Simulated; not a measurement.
# LaF6Ba2Ga, r2SCAN +U: a self-consistent calculation at fixed positions

Program: an electronic-structure code (development build), plane waves with its own PAW datasets. The cell is a known structure type with other elements put in, then strained and with its atoms displaced. It was generated, and needn't be a real material.

## Input

Lengths are in Å, energies in eV and positions fractional. Keys for the starting density, mixing and convergence are left out.

```yaml
crystal:
  lattice:
    - [3.154012, 3.200969, 4.505949]
    - [3.16801, -3.179775, 4.499025]
    - [6.361792, -0.010603, 0.008577]
  atoms:
    - { symbol: La, position: [0.49785, 0.506022, 0.986574] }
    - { symbol: F, position: [0.197877, 0.758417, 0.297072] }
    - { symbol: F, position: [0.793462, 0.246632, 0.702818] }
    - { symbol: F, position: [0.798481, 0.246235, 0.23515] }
    - { symbol: F, position: [0.191754, 0.75707, 0.758593] }
    - { symbol: Ba, position: [0.742431, 0.742361, 0.251704] }
    - { symbol: Ba, position: [0.228097, 0.250227, 0.759034] }
    - { symbol: Ga, position: [0.991871, 0.004525, 0.508401] }
    - { symbol: F, position: [0.25448, 0.217476, 0.267596] }
    - { symbol: F, position: [0.7322, 0.822843, 0.726593] }
kpoints:
  mp_grid: { grid: [4, 4, 4], shift: [0.5, 0.0, 0.5] }
magnetization:
  spin_polarized: false
scf:
  occupations: { method: gaussian, width: 0.0436 }
  lower_state_search: "off"
hamiltonian:
  pseudopotentials: { kind: paw }
  xc: r2scan
  hubbard:
    projectors: all-electron-ortho-atomic
    sites: [{ species: Ga, l: d, u_eff: 2.66 }]
basis:
  ecutwfc: 500
```

## Result

- Free energy: -26851.3319 eV per cell, -2685.1332 eV per atom (its zero depends on the PAW datasets)
- Energy extrapolated to zero smearing: -26851.3225 eV per cell
- Valence electrons: 86
- k-points at the start of the run: 32
- Spin: not polarised

Electrons near each atom are the smooth valence density's integral over a sphere (radii in Å: La 1.40, F 0.96, Ba 1.40, Ga 1.40). The spheres may overlap, only waves up to 11 Å⁻¹ are summed, and the values aren't ionic charges.

| Atom | Electrons |
|---|---|
| La 1 | 8.32 |
| F 2 | 6.72 |
| F 3 | 6.75 |
| F 4 | 6.73 |
| F 5 | 6.74 |
| Ba 6 | 7.35 |
| Ba 7 | 7.35 |
| Ga 8 | 12.39 |
| F 9 | 6.73 |
| F 10 | 6.74 |

Eigenvalues of the Hubbard occupation matrices (for one spin):

- Ga 8 3d: 1.00 1.00 1.00 1.00 1.00

Long-wave Fourier components of the smooth valence density, as its integral over the cell times exp(-iG·r), in electrons:

| h k l | d, Å | Re | Im |
|---|---|---|---|
| 1 0 0 | 5.216 | 11.5 | 0.72 |
| 0 0 1 | 5.202 | -7.99 | 1.19 |
| 0 1 0 | 5.193 | 8.53 | -0.57 |
| 1 1 1 | 5.187 | -8.90 | 0.74 |
| 0 1 1 | 4.514 | -18.7 | 1.43 |
| 1 1 0 | 4.498 | 18.1 | 0.09 |
| 1 0 1 | 4.497 | -18.6 | -0.44 |
| 1 0 -1 | 3.195 | -10.9 | -1.11 |
| 1 -1 0 | 3.190 | 10.4 | 2.34 |
| 2 1 1 | 3.182 | -11.1 | -1.84 |
| 1 1 2 | 3.181 | 10.6 | -1.09 |
| 0 1 -1 | 3.178 | -10.8 | -1.70 |
| 1 2 1 | 3.178 | -11.0 | -2.65 |
| 1 -1 -1 | 2.727 | -0.13 | -0.57 |

This state isn't known to be the ground state.
